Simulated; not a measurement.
# CaScSe2, PBE: a self-consistent calculation at fixed positions

Program: an electronic-structure code (development build), plane waves with its own PAW datasets. The cell is a known structure type with other elements put in, then strained and with its atoms displaced. It was generated, and needn't be a real material.

## Input

Lengths are in Å, energies in eV and positions fractional. Keys for the starting density, mixing and convergence are left out.

```yaml
crystal:
  lattice:
    - [1.994192, 3.510211, 0.038487]
    - [-2.047552, 3.541018, 0.009759]
    - [0.068385, -2.301346, 6.952504]
  atoms:
    - { symbol: Ca, position: [0.067165, 0.945235, 0.01561] }
    - { symbol: Sc, position: [0.379815, 0.466373, 0.477158] }
    - { symbol: Se, position: [0.209134, 0.280139, 0.699397] }
    - { symbol: Se, position: [0.678587, 0.723872, 0.264302] }
kpoints:
  mp_grid: { grid: [5, 5, 3], shift: [0.0, 0.5, 0.5] }
magnetization:
  spin_polarized: false
scf:
  occupations: { method: fermi_dirac }
  lower_state_search: "off"
hamiltonian:
  pseudopotentials: { kind: paw }
  xc: pbe
basis:
  ecutwfc: 420
```

## Result

- Free energy: -14896.7723 eV per cell, -3724.1931 eV per atom (its zero depends on the PAW datasets)
- Energy extrapolated to zero smearing: -14896.7347 eV per cell
- Valence electrons: 53
- k-points at the start of the run: 38
- Spin: not polarised

Electrons near each atom are the smooth valence density's integral over a sphere (radii in Å: Ca 1.40, Sc 1.40, Se 1.40). The spheres may overlap, only waves up to 11 Å⁻¹ are summed, and the values aren't ionic charges.

| Atom | Electrons |
|---|---|
| Ca 1 | 8.51 |
| Sc 2 | 9.62 |
| Se 3 | 15.16 |
| Se 4 | 15.21 |

Long-wave Fourier components of the smooth valence density, as its integral over the cell times exp(-iG·r), in electrons:

| h k l | d, Å | Re | Im |
|---|---|---|---|
| 0 0 1 | 6.968 | -6.91 | -2.89 |
| 0 0 2 | 3.484 | -8.51 | -4.25 |
| 0 1 0 | 3.477 | -5.25 | 0.67 |
| 1 1 -1 | 3.468 | 12.2 | -2.63 |
| 1 0 0 | 3.446 | -1.57 | -8.22 |
| 1 1 0 | 3.354 | -11.3 | -2.29 |
| 0 1 -1 | 3.350 | -9.17 | 5.89 |
| 1 0 -1 | 3.285 | -10.2 | -3.25 |
| 1 0 1 | 2.925 | 27.6 | 11.7 |
| 0 1 1 | 2.917 | 32.4 | 5.67 |
| 1 1 -2 | 2.904 | 26.7 | 6.37 |
| 1 1 1 | 2.714 | 1.21 | -6.79 |
| 0 1 -2 | 2.704 | 9.52 | 0.39 |
| 1 0 -2 | 2.651 | 9.46 | -2.57 |

This state isn't known to be the ground state.
